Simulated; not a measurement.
# Na4HgP2, BLYP: a self-consistent calculation at fixed positions

Program: an electronic-structure code (development build), plane waves with its own PAW datasets. The cell matches entry 7222946 of the Crystallography Open Database, at 0.983 times its volume per atom.

## Input

Lengths are in Å, energies in eV and positions fractional. Keys for the starting density, mixing and convergence are left out.

```yaml
crystal:
  lattice:
    - [4.979494, 0.0, 0.0]
    - [-2.489747, 4.312373, 0.0]
    - [0.0, -2.874912, 8.434048]
  atoms:
    - { symbol: Na, position: [0.2075, 0.415, 0.6225] }
    - { symbol: Na, position: [0.7925, 0.585, 0.3775] }
    - { symbol: Hg, position: [0.0, 0.0, 0.0] }
    - { symbol: P, position: [0.0933, 0.1866, 0.2799] }
    - { symbol: P, position: [0.9067, 0.8134, 0.7201] }
    - { symbol: Na, position: [0.4019, 0.8038, 0.2057] }
    - { symbol: Na, position: [0.5981, 0.1962, 0.7943] }
kpoints:
  mp_grid: { grid: [4, 5, 2], shift: [0.0, 0.0, 0.5] }
magnetization:
  spin_polarized: false
scf:
  occupations: { method: fermi_dirac, width: 0.1044 }
  lower_state_search: "off"
hamiltonian:
  pseudopotentials: { kind: paw }
  xc: blyp
basis:
  ecutwfc: 420
```

## Result

- Free energy: -21321.1271 eV per cell, -3045.8753 eV per atom (its zero depends on the PAW datasets)
- Energy extrapolated to zero smearing: -21321.1265 eV per cell
- Valence electrons: 66
- k-points at the start of the run: 20
- Spin: not polarised

Electrons near each atom are the smooth valence density's integral over a sphere (radii in Å: Na 1.40, Hg 1.40, P 1.39). The spheres may overlap, only waves up to 11 Å⁻¹ are summed, and the values aren't ionic charges.

| Atom | Electrons |
|---|---|
| Na 1 | 8.28 |
| Na 2 | 8.28 |
| Hg 3 | 18.78 |
| P 4 | 4.53 |
| P 5 | 4.53 |
| Na 6 | 8.28 |
| Na 7 | 8.28 |

Long-wave Fourier components of the smooth valence density, as its integral over the cell times exp(-iG·r), in electrons:

| h k l | d, Å | Re | Im |
|---|---|---|---|
| 0 0 1 | 8.434 | 9.42 | 0.00 |
| 0 1 -1 | 4.251 | 12.7 | 0.00 |
| 1 0 0 | 4.251 | 12.7 | 0.00 |
| 1 -1 0 | 4.251 | 12.7 | 0.00 |
| 0 0 2 | 4.217 | -2.91 | 0.00 |
| 0 1 0 | 4.082 | 9.81 | 0.00 |
| 1 0 -1 | 4.082 | 9.81 | 0.00 |
| 1 -1 1 | 4.082 | 9.81 | 0.00 |
| 0 1 -2 | 3.563 | 6.34 | 0.00 |
| 1 0 1 | 3.563 | 6.34 | 0.00 |
| 1 -1 -1 | 3.563 | 6.34 | 0.00 |
| 0 1 1 | 3.282 | 36.2 | 0.00 |
| 1 0 -2 | 3.282 | 36.2 | 0.00 |
| 1 -1 2 | 3.282 | 36.2 | 0.00 |

This state isn't known to be the ground state.
